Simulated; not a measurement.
# Li3TbTl2, PBE with spin-orbit coupling: a self-consistent calculation at fixed positions

Program: an electronic-structure code (development build), plane waves with its own PAW datasets. The cell is a known structure type with other elements put in, at an estimated volume. It was generated, and needn't be a real material.

## Input

Lengths are in Å, energies in eV and positions fractional. Keys for the starting density, mixing and convergence are left out.

```yaml
crystal:
  lattice:
    - [4.50754991, 0.0, 0.0]
    - [-2.25377495, 3.90365637, 0.0]
    - [0.0, 0.0, 7.13621267]
  atoms:
    - { symbol: Li, position: [0.3333, 0.6667, 0.647] }
    - { symbol: Li, position: [0.6667, 0.3333, 0.353] }
    - { symbol: Li, position: [0.0, 0.0, 0.5] }
    - { symbol: Tb, position: [0.0, 0.0, 0.0], spin: 6, spin_axis: [1.0, 0.0, 0.0] }
    - { symbol: Tl, position: [0.3333, 0.6667, 0.24492] }
    - { symbol: Tl, position: [0.6667, 0.3333, 0.75508] }
kpoints:
  mp_grid: { grid: [5, 5, 3], shift: [0.0, 0.0, 0.0] }
magnetization:
  noncollinear: true
  spin_orbit: true
scf:
  occupations: { method: fermi_dirac }
hamiltonian:
  pseudopotentials: { kind: paw_fr }
  xc: pbe
basis:
  ecutwfc: 420
```

## Result

- Free energy: -33530.3962 eV per cell, -5588.3994 eV per atom (its zero depends on the PAW datasets)
- Energy extrapolated to zero smearing: -33530.2339 eV per cell
- Valence electrons: 54
- k-points at the start of the run: 38
- Spin: spinor wavefunctions
- Total spin moment of the cell: about (6.0, 0.0, 0.0) μB

Electrons near each atom are the smooth valence density's integral over a sphere (radii in Å: Li 1.40, Tb 1.40, Tl 1.40). The spheres may overlap, only waves up to 11 Å⁻¹ are summed, and the values aren't ionic charges. The spin moments are the program's own, under a smooth weight round each atom that overlaps its neighbours', so an atom can show some of a neighbour's spin and they needn't add up to the total.

| Atom | Electrons | Spin moment (x, y, z), μB |
|---|---|---|
| Li 1 | 2.81 | 0.01, 0.00, 0.00 |
| Li 2 | 2.81 | 0.01, 0.00, 0.00 |
| Li 3 | 2.62 | 0.01, 0.00, 0.00 |
| Tb 4 | 16.70 | 5.54, 0.03, 0.00 |
| Tl 5 | 11.47 | 0.01, 0.00, 0.00 |
| Tl 6 | 11.47 | 0.01, 0.00, 0.00 |

Long-wave Fourier components of the smooth valence density, as its integral over the cell times exp(-iG·r), in electrons:

| h k l | d, Å | Re | Im |
|---|---|---|---|
| 0 0 1 | 7.136 | 11.9 | 0.00 |
| 0 1 0 | 3.904 | 4.87 | 0.00 |
| 1 0 0 | 3.904 | 4.87 | 0.00 |
| 1 -1 0 | 3.904 | 4.86 | 0.00 |
| 0 0 2 | 3.568 | -2.49 | 0.00 |
| 0 1 1 | 3.425 | 22.4 | 0.00 |
| 0 1 -1 | 3.425 | 0.69 | 0.00 |
| 1 0 1 | 3.425 | 0.69 | 0.00 |
| 1 0 -1 | 3.425 | 22.4 | 0.00 |
| 1 -1 1 | 3.425 | 22.4 | 0.00 |
| 1 -1 -1 | 3.425 | 0.70 | 0.00 |
| 0 1 2 | 2.634 | 21.9 | 0.00 |
| 0 1 -2 | 2.634 | 14.8 | 0.00 |
| 1 0 2 | 2.634 | 14.8 | 0.00 |

This state isn't known to be the ground state. An open f shell has many self-consistent states, and a run often ends in a higher one.
